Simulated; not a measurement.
# SeC2H6, a composed functional: a self-consistent calculation at fixed positions

Program: an electronic-structure code (development build), plane waves with its own PAW datasets. The system is an isolated atom, molecule or cluster in a periodic box.

## Input

Lengths are in Å, energies in eV and positions fractional. Keys for the starting density, mixing and convergence are left out.

```yaml
crystal:
  lattice:
    - [12.132498, 0.0, 0.0]
    - [0.0, 12.443047, 0.0]
    - [0.0, 0.0, 13.246281]
  atoms:
    - { symbol: Se, position: [0.479185614, 0.601939158, 0.575288056], spin: 0.3333 }
    - { symbol: C, position: [0.545476594, 0.50840683, 0.47416144], spin: 0.3333 }
    - { symbol: C, position: [0.457627298, 0.45363654, 0.409081916], spin: 0.3333 }
    - { symbol: H, position: [0.444513201, 0.521044575, 0.644789251], spin: 0.0 }
    - { symbol: H, position: [0.596672499, 0.445451728, 0.512605531], spin: 0.0 }
    - { symbol: H, position: [0.596062128, 0.549566289, 0.425117322], spin: 0.0 }
    - { symbol: H, position: [0.406400929, 0.507793639, 0.37713104], spin: 0.0 }
    - { symbol: H, position: [0.495575514, 0.398060842, 0.355210749], spin: 0.0 }
    - { symbol: H, position: [0.403327501, 0.405128467, 0.45901651], spin: 0.0 }
kpoints:
  mp_grid: { grid: [1, 1, 1], shift: [0.0, 0.0, 0.0] }
magnetization:
  spin_polarized: true
scf:
  occupations: { method: fermi_dirac, width: 0.0579 }
hamiltonian:
  pseudopotentials: { kind: paw }
  xc: { exchange: r2scan, correlation: pbe }
basis:
  ecutwfc: 500
total_charge: 1
```

## Result

- Free energy: -6071.1115 eV per cell, -674.5679 eV per atom (its zero depends on the PAW datasets)
- Energy extrapolated to zero smearing: -6071.1115 eV per cell
- Valence electrons: 29
- k-points at the start of the run: 1
- Spin: collinear
- Total spin moment of the cell: about 1.0 μB

Electrons near each atom are the smooth valence density's integral over a sphere (radii in Å: Se 1.40, C 1.06, H 0.66). The spheres may overlap, only waves up to 11 Å⁻¹ are summed, and the values aren't ionic charges. The spin moments are the program's own, from other spheres that don't overlap.

| Atom | Electrons | Spin moment, μB |
|---|---|---|
| Se 1 | 15.06 | 0.08 |
| C 2 | 4.49 | 0.00 |
| C 3 | 4.70 | 0.01 |
| H 4 | 0.73 | -0.01 |
| H 5 | 0.83 | 0.01 |
| H 6 | 0.95 | 0.00 |
| H 7 | 0.99 | 0.00 |
| H 8 | 0.86 | 0.01 |
| H 9 | 0.86 | 0.00 |

Long-wave Fourier components of the smooth valence density, as its integral over the cell times exp(-iG·r), in electrons:

| h k l | d, Å | Re | Im |
|---|---|---|---|
| 0 0 1 | 13.246 | -25.0 | 2.91 |
| 0 1 0 | 12.443 | -24.7 | 7.19 |
| 1 0 0 | 12.133 | -27.1 | -2.26 |
| 0 1 1 | 9.069 | 16.2 | -8.16 |
| 0 1 -1 | 9.069 | 26.3 | -4.60 |
| 1 0 1 | 8.947 | 23.8 | -1.42 |
| 1 0 -1 | 8.947 | 23.0 | 4.69 |
| 1 1 0 | 8.687 | 23.6 | -5.33 |
| 1 -1 0 | 8.687 | 22.4 | 8.79 |
| 1 1 1 | 7.264 | -15.7 | 7.89 |
| 1 1 -1 | 7.264 | -24.9 | 2.29 |
| 1 -1 1 | 7.264 | -24.5 | -6.36 |
| 1 -1 -1 | 7.264 | -14.2 | -8.55 |
| 0 0 2 | 6.623 | 15.0 | -5.24 |

This state isn't known to be the ground state.
